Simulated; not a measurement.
# SrSnHGa, PBEsol with spin-orbit coupling: a self-consistent calculation at fixed positions

Program: an electronic-structure code (development build), plane waves with its own PAW datasets. The cell matches entry 4124022 of the Crystallography Open Database, at 0.986 times its volume per atom.

## Input

Lengths are in Å, energies in eV and positions fractional. Keys for the starting density, mixing and convergence are left out.

```yaml
crystal:
  lattice:
    - [4.461415, 0.0, 0.0]
    - [-2.230708, 3.863704, 0.0]
    - [0.0, 0.0, 5.166321]
  atoms:
    - { symbol: Sr, position: [0.0, 0.0, 0.0] }
    - { symbol: Sn, position: [0.3333, 0.6667, 0.4521] }
    - { symbol: H, position: [0.6667, 0.3333, 0.9366] }
    - { symbol: Ga, position: [0.6667, 0.3333, 0.6006] }
kpoints:
  mp_grid: { grid: [5, 5, 4], shift: [0.0, 0.0, 0.5] }
magnetization:
  noncollinear: true
  spin_orbit: true
scf:
  occupations: { method: fermi_dirac, width: 0.0181 }
hamiltonian:
  pseudopotentials: { kind: paw_fr }
  xc: pbesol
basis:
  ecutwfc: 420
```

## Result

- Free energy: -13205.5420 eV per cell, -3301.3855 eV per atom (its zero depends on the PAW datasets)
- Energy extrapolated to zero smearing: -13205.5420 eV per cell
- Valence electrons: 38
- k-points at the start of the run: 30
- Spin: spinor wavefunctions, with every site's spin moment under 0.01 μB

Electrons near each atom are the smooth valence density's integral over a sphere (radii in Å: Sr 1.40, Sn 1.40, H 0.66, Ga 1.40). The spheres may overlap, only waves up to 11 Å⁻¹ are summed, and the values aren't ionic charges.

| Atom | Electrons |
|---|---|
| Sr 1 | 8.00 |
| Sn 2 | 12.37 |
| H 3 | 0.64 |
| Ga 4 | 12.15 |

Long-wave Fourier components of the smooth valence density, as its integral over the cell times exp(-iG·r), in electrons:

| h k l | d, Å | Re | Im |
|---|---|---|---|
| 0 0 1 | 5.166 | -11.9 | 3.61 |
| 0 1 0 | 3.864 | -4.60 | -0.99 |
| 1 0 0 | 3.864 | -4.60 | 0.99 |
| 1 -1 0 | 3.864 | -4.61 | -0.99 |
| 0 1 1 | 3.094 | 19.3 | -2.64 |
| 0 1 -1 | 3.094 | 5.00 | 0.55 |
| 1 0 1 | 3.094 | 5.00 | -0.55 |
| 1 0 -1 | 3.094 | 19.3 | 2.64 |
| 1 -1 1 | 3.094 | 19.3 | -2.64 |
| 1 -1 -1 | 3.094 | 5.01 | 0.56 |
| 0 0 2 | 2.583 | 12.5 | -3.53 |
| 1 1 0 | 2.231 | 16.9 | 0.00 |
| 1 -2 0 | 2.231 | 16.9 | 0.00 |
| 2 -1 0 | 2.231 | 16.9 | 0.00 |

This state isn't known to be the ground state.
